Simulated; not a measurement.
# S4O8La4, a composed functional: a self-consistent calculation at fixed positions

Program: an electronic-structure code (development build), plane waves with its own PAW datasets. The cell is a known structure type with other elements put in, at an estimated volume. It was generated, and needn't be a real material.

## Input

Lengths are in Å, energies in eV and positions fractional. Keys for the starting density, mixing and convergence are left out.

```yaml
crystal:
  lattice:
    - [8.701642, 0.0, 0.0]
    - [0.0, 5.434847, 0.0]
    - [0.0, 0.0, 7.014288]
  atoms:
    - { symbol: S, position: [0.444, 0.75, 0.195] }
    - { symbol: S, position: [0.056, 0.25, 0.695] }
    - { symbol: S, position: [0.944, 0.75, 0.305] }
    - { symbol: S, position: [0.556, 0.25, 0.805] }
    - { symbol: O, position: [0.318, 0.75, 0.039] }
    - { symbol: O, position: [0.182, 0.25, 0.539] }
    - { symbol: O, position: [0.818, 0.75, 0.461] }
    - { symbol: O, position: [0.682, 0.25, 0.961] }
    - { symbol: O, position: [0.089, 0.75, 0.403] }
    - { symbol: O, position: [0.411, 0.25, 0.903] }
    - { symbol: O, position: [0.589, 0.75, 0.097] }
    - { symbol: O, position: [0.911, 0.25, 0.597] }
    - { symbol: La, position: [0.179, 0.25, 0.157] }
    - { symbol: La, position: [0.321, 0.75, 0.657] }
    - { symbol: La, position: [0.679, 0.25, 0.343] }
    - { symbol: La, position: [0.821, 0.75, 0.843] }
kpoints:
  mp_grid: { grid: [2, 4, 3], shift: [0.5, 0.0, 0.0] }
magnetization:
  spin_polarized: false
scf:
  occupations: { method: fermi_dirac }
  lower_state_search: "off"
hamiltonian:
  pseudopotentials: { kind: paw }
  xc: { exchange: rpw86, correlation: vwn5 }
basis:
  ecutwfc: 420
```

## Result

- Free energy: -33873.6653 eV per cell, -2117.1041 eV per atom (its zero depends on the PAW datasets)
- Energy extrapolated to zero smearing: -33873.3854 eV per cell
- Valence electrons: 116
- k-points at the start of the run: 6
- Spin: not polarised

Electrons near each atom are the smooth valence density's integral over a sphere (radii in Å: S 1.32, O 0.95, La 1.40). The spheres may overlap, only waves up to 11 Å⁻¹ are summed, and the values aren't ionic charges.

| Atom | Electrons |
|---|---|
| S 1 | 7.55 |
| S 2 | 7.55 |
| S 3 | 7.55 |
| S 4 | 7.55 |
| O 5 | 5.87 |
| O 6 | 5.87 |
| O 7 | 5.87 |
| O 8 | 5.87 |
| O 9 | 6.01 |
| O 10 | 6.01 |
| O 11 | 6.01 |
| O 12 | 6.01 |
| La 13 | 8.09 |
| La 14 | 8.09 |
| La 15 | 8.09 |
| La 16 | 8.09 |

Long-wave Fourier components of the smooth valence density, as its integral over the cell times exp(-iG·r), in electrons:

| h k l | d, Å | Re | Im |
|---|---|---|---|
| 1 0 1 | 5.461 | -22.5 | 0.00 |
| 1 0 -1 | 5.461 | -22.5 | 0.00 |
| 2 0 0 | 4.351 | -8.58 | 0.00 |
| 0 1 1 | 4.296 | 10.5 | 0.00 |
| 0 1 -1 | 4.296 | -10.5 | 0.00 |
| 1 1 1 | 3.852 | -0.48 | 0.00 |
| 1 1 -1 | 3.852 | -0.48 | 0.00 |
| 1 -1 1 | 3.852 | 0.48 | 0.00 |
| 1 -1 -1 | 3.852 | 0.48 | 0.00 |
| 2 0 1 | 3.697 | -11.9 | 0.00 |
| 2 0 -1 | 3.697 | 11.9 | 0.00 |
| 0 0 2 | 3.507 | 6.24 | 0.00 |
| 2 1 0 | 3.397 | -19.9 | 0.00 |
| 2 -1 0 | 3.397 | 19.9 | 0.00 |

This state isn't known to be the ground state.
